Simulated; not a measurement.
# F6Cs2MnK, a composed functional: a self-consistent calculation at fixed positions

Program: an electronic-structure code (development build), plane waves with its own PAW datasets. The cell matches entry 1522260 of the Crystallography Open Database, at 0.996 times its volume per atom.

## Input

Lengths are in Å, energies in eV and positions fractional. Keys for the starting density, mixing and convergence are left out.

```yaml
crystal:
  lattice:
    - [-3.05861893, 3.05861893, 4.48407715]
    - [3.05861893, -3.05861893, 4.48407715]
    - [3.05861893, 3.05861893, -4.48407715]
  atoms:
    - { symbol: F, position: [0.218, 0.218, 0.0] }
    - { symbol: F, position: [0.782, 0.782, 0.0] }
    - { symbol: F, position: [0.21, 0.21, 0.42] }
    - { symbol: F, position: [0.21, 0.79, 0.0] }
    - { symbol: F, position: [0.79, 0.79, 0.58] }
    - { symbol: F, position: [0.79, 0.21, 0.0] }
    - { symbol: Cs, position: [0.25, 0.75, 0.5] }
    - { symbol: Cs, position: [0.75, 0.25, 0.5] }
    - { symbol: Mn, position: [0.0, 0.0, 0.0] }
    - { symbol: K, position: [0.5, 0.5, 0.0] }
kpoints:
  mp_grid: { grid: [4, 4, 4], shift: [0.5, 0.5, 0.5] }
magnetization:
  spin_polarized: false
scf:
  occupations: { method: gaussian, width: 0.0693 }
  lower_state_search: "off"
hamiltonian:
  pseudopotentials: { kind: paw }
  xc:
    exchange: { pbe: { weight: 1.0, kappa: 1.136, mu: 0.1202 } }
    correlation: pbe
basis:
  ecutwfc: 420
```

## Result

- Free energy: -21326.4420 eV per cell, -2132.6442 eV per atom (its zero depends on the PAW datasets)
- Energy extrapolated to zero smearing: -21326.3955 eV per cell
- Valence electrons: 84
- k-points at the start of the run: 11
- Spin: not polarised

Electrons near each atom are the smooth valence density's integral over a sphere (radii in Å: F 0.96, Cs 1.40, Mn 1.40, K 1.40). The spheres may overlap, only waves up to 11 Å⁻¹ are summed, and the values aren't ionic charges.

| Atom | Electrons |
|---|---|
| F 1 | 6.70 |
| F 2 | 6.70 |
| F 3 | 6.74 |
| F 4 | 6.74 |
| F 5 | 6.74 |
| F 6 | 6.74 |
| Cs 7 | 6.71 |
| Cs 8 | 6.71 |
| Mn 9 | 16.21 |
| K 10 | 7.93 |

Long-wave Fourier components of the smooth valence density, as its integral over the cell times exp(-iG·r), in electrons:

| h k l | d, Å | Re | Im |
|---|---|---|---|
| 0 1 0 | 5.054 | 14.8 | 0.00 |
| 0 1 -1 | 5.054 | 14.8 | 0.00 |
| 1 0 0 | 5.054 | 14.8 | 0.00 |
| 1 0 -1 | 5.054 | 14.8 | 0.00 |
| 1 1 -1 | 4.484 | 22.0 | 0.00 |
| 1 -1 0 | 4.325 | 22.6 | 0.00 |
| 0 0 1 | 4.325 | 22.6 | 0.00 |
| 0 2 -1 | 3.113 | 13.2 | 0.00 |
| 1 1 0 | 3.113 | 13.2 | 0.00 |
| 1 1 -2 | 3.113 | 13.2 | 0.00 |
| 2 0 -1 | 3.113 | 13.2 | 0.00 |
| 1 -1 1 | 3.059 | 13.4 | 0.00 |
| 1 -1 -1 | 3.059 | 13.4 | 0.00 |
| 1 2 -1 | 2.686 | 4.28 | 0.00 |

This state isn't known to be the ground state.
